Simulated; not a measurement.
# Au2TmIn, PBE: a self-consistent calculation at fixed positions

Program: an electronic-structure code (development build), plane waves with its own PAW datasets. The cell is disordered. It was generated, and needn't be a real material.

## Input

Lengths are in Å, energies in eV and positions fractional. Keys for the starting density, mixing and convergence are left out.

```yaml
crystal:
  lattice:
    - [4.338282, 0.838256, -0.371421]
    - [-0.076122, 4.036488, 0.075533]
    - [1.203277, -0.228934, 4.568396]
  atoms:
    - { symbol: Au, position: [0.200345, 0.44692, 0.205848] }
    - { symbol: Au, position: [0.670832, 0.341733, 0.456172] }
    - { symbol: Tm, position: [0.204433, 0.966662, 0.734382] }
    - { symbol: In, position: [0.726491, 0.579471, 0.951861] }
kpoints:
  mp_grid: { grid: [4, 5, 4], shift: [0.5, 0.0, 0.5] }
magnetization:
  spin_polarized: false
scf:
  occupations: { method: fermi_dirac }
  lower_state_search: "off"
hamiltonian:
  pseudopotentials: { kind: paw }
  xc: pbe
basis:
  ecutwfc: 420
```

## Result

- Free energy: -44808.1318 eV per cell, -11202.0330 eV per atom (its zero depends on the PAW datasets)
- Energy extrapolated to zero smearing: -44807.9319 eV per cell
- Valence electrons: 74
- k-points at the start of the run: 40
- Spin: not polarised

Electrons near each atom are the smooth valence density's integral over a sphere (radii in Å: Au 1.40, Tm 1.40, In 1.40). The spheres may overlap, only waves up to 11 Å⁻¹ are summed, and the values aren't ionic charges.

| Atom | Electrons |
|---|---|
| Au 1 | 18.20 |
| Au 2 | 18.16 |
| Tm 3 | 20.97 |
| In 4 | 11.91 |

Long-wave Fourier components of the smooth valence density, as the integral over the cell of the density times exp(-iG·r), in electrons:

| h k l | d, Å | Re | Im |
|---|---|---|---|
| 0 0 1 | 4.660 | -2.81 | 3.12 |
| 1 0 0 | 4.309 | 1.29 | -9.35 |
| 0 1 0 | 3.972 | -11.7 | -8.42 |
| 1 0 1 | 3.466 | 10.4 | -2.71 |
| 1 1 0 | 3.218 | 9.91 | -12.9 |
| 0 1 -1 | 3.123 | 6.13 | -14.4 |
| 0 1 1 | 2.932 | -15.1 | 36.6 |
| 1 0 -1 | 2.929 | -0.14 | -6.43 |
| 1 1 1 | 2.744 | 7.98 | 7.93 |
| 1 -1 0 | 2.693 | 0.47 | -18.9 |
| 1 1 -1 | 2.562 | -35.7 | -10.8 |
| 1 -1 1 | 2.497 | 30.3 | 10.7 |
| 0 0 2 | 2.330 | -8.33 | 0.59 |
| 1 0 2 | 2.210 | -23.0 | 24.7 |

This state isn't known to be the ground state. Spin polarisation was switched off, and a magnetic state may lie much lower.
